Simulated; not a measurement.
# Ir3ScSi, a composed functional: a self-consistent calculation at fixed positions

Program: an electronic-structure code (development build), plane waves with its own PAW datasets. The cell is a known structure type with other elements put in, at an estimated volume. It was generated, and needn't be a real material.

## Input

Lengths are in Å, energies in eV and positions fractional. Keys for the starting density, mixing and convergence are left out.

```yaml
crystal:
  lattice:
    - [4.196699, 0.0, 0.0]
    - [0.0, 4.196699, 0.0]
    - [0.0, 0.0, 4.196699]
  atoms:
    - { symbol: Ir, position: [0.0, 0.5, 0.5] }
    - { symbol: Ir, position: [0.5, 0.0, 0.5] }
    - { symbol: Ir, position: [0.5, 0.5, 0.0] }
    - { symbol: Sc, position: [0.0, 0.0, 0.0] }
    - { symbol: Si, position: [0.5, 0.5, 0.5] }
kpoints:
  mp_grid: { grid: [4, 4, 4], shift: [0.5, 0.5, 0.5] }
magnetization:
  spin_polarized: false
scf:
  occupations: { method: fermi_dirac }
  lower_state_search: "off"
hamiltonian:
  pseudopotentials: { kind: paw }
  xc: { exchange: r2scan, correlation: pbe }
basis:
  ecutwfc: 500
```

## Result

- Free energy: -38619.1317 eV per cell, -7723.8263 eV per atom (its zero depends on the PAW datasets)
- Energy extrapolated to zero smearing: -38619.1227 eV per cell
- Valence electrons: 66
- k-points at the start of the run: 4
- Spin: not polarised

Electrons near each atom are the smooth valence density's integral over a sphere (radii in Å: Ir 1.40, Sc 1.40, Si 1.40). The spheres may overlap, only waves up to 11 Å⁻¹ are summed, and the values aren't ionic charges.

| Atom | Electrons |
|---|---|
| Ir 1 | 16.51 |
| Ir 2 | 16.51 |
| Ir 3 | 16.51 |
| Sc 4 | 9.45 |
| Si 5 | 7.03 |

Long-wave Fourier components of the smooth valence density, as its integral over the cell times exp(-iG·r), in electrons:

| h k l | d, Å | Re | Im |
|---|---|---|---|
| 0 0 1 | 4.197 | -7.03 | 0.00 |
| 0 1 0 | 4.197 | -7.03 | 0.00 |
| 1 0 0 | 4.197 | -7.03 | 0.00 |
| 0 1 1 | 2.967 | -2.68 | 0.00 |
| 0 1 -1 | 2.967 | -2.68 | 0.00 |
| 1 0 1 | 2.967 | -2.68 | 0.00 |
| 1 0 -1 | 2.967 | -2.68 | 0.00 |
| 1 1 0 | 2.967 | -2.68 | 0.00 |
| 1 -1 0 | 2.967 | -2.68 | 0.00 |
| 1 1 1 | 2.423 | 27.9 | 0.00 |
| 1 1 -1 | 2.423 | 27.9 | 0.00 |
| 1 -1 1 | 2.423 | 27.9 | 0.00 |
| 1 -1 -1 | 2.423 | 27.9 | 0.00 |
| 0 0 2 | 2.098 | 23.1 | 0.00 |

This state isn't known to be the ground state.
